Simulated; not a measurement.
# AuSc, a composed functional: a self-consistent calculation at fixed positions

Program: an electronic-structure code (development build), plane waves with its own PAW datasets. The cell is a known structure type with other elements put in, at an estimated volume. It was generated, and needn't be a real material.

## Input

Lengths are in Å, energies in eV and positions fractional. Keys for the starting density, mixing and convergence are left out.

```yaml
crystal:
  lattice:
    - [3.356431, 0.0, 0.0]
    - [0.0, 3.356431, 0.0]
    - [0.0, 0.0, 3.356431]
  atoms:
    - { symbol: Au, position: [0.5, 0.5, 0.5] }
    - { symbol: Sc, position: [0.0, 0.0, 0.0] }
kpoints:
  mp_grid: { grid: [5, 5, 5], shift: [0.5, 0.5, 0.5] }
magnetization:
  spin_polarized: false
scf:
  occupations: { method: fermi_dirac }
  lower_state_search: "off"
hamiltonian:
  pseudopotentials: { kind: paw }
  xc: { exchange: slater, correlation: lda }
basis:
  ecutwfc: 420
```

## Result

- Free energy: -14955.6349 eV per cell, -7477.8174 eV per atom (its zero depends on the PAW datasets)
- Energy extrapolated to zero smearing: -14955.5916 eV per cell
- Valence electrons: 30
- k-points at the start of the run: 10
- Spin: not polarised

Electrons near each atom are the smooth valence density's integral over a sphere (radii in Å: Au 1.40, Sc 1.40). The spheres may overlap, only waves up to 11 Å⁻¹ are summed, and the values aren't ionic charges.

| Atom | Electrons |
|---|---|
| Au 1 | 17.95 |
| Sc 2 | 9.58 |

Long-wave Fourier components of the smooth valence density, as its integral over the cell times exp(-iG·r), in electrons:

| h k l | d, Å | Re | Im |
|---|---|---|---|
| 0 0 1 | 3.356 | -5.95 | 0.00 |
| 0 1 0 | 3.356 | -5.95 | 0.00 |
| 1 0 0 | 3.356 | -5.95 | 0.00 |
| 0 1 1 | 2.373 | 14.0 | 0.00 |
| 0 1 -1 | 2.373 | 14.0 | 0.00 |
| 1 0 1 | 2.373 | 14.0 | 0.00 |
| 1 0 -1 | 2.373 | 14.0 | 0.00 |
| 1 1 0 | 2.373 | 14.0 | 0.00 |
| 1 -1 0 | 2.373 | 14.0 | 0.00 |
| 1 1 1 | 1.938 | -2.64 | 0.00 |
| 1 1 -1 | 1.938 | -2.64 | 0.00 |
| 1 -1 1 | 1.938 | -2.64 | 0.00 |
| 1 -1 -1 | 1.938 | -2.64 | 0.00 |
| 0 0 2 | 1.678 | 7.98 | 0.00 |

This state isn't known to be the ground state.
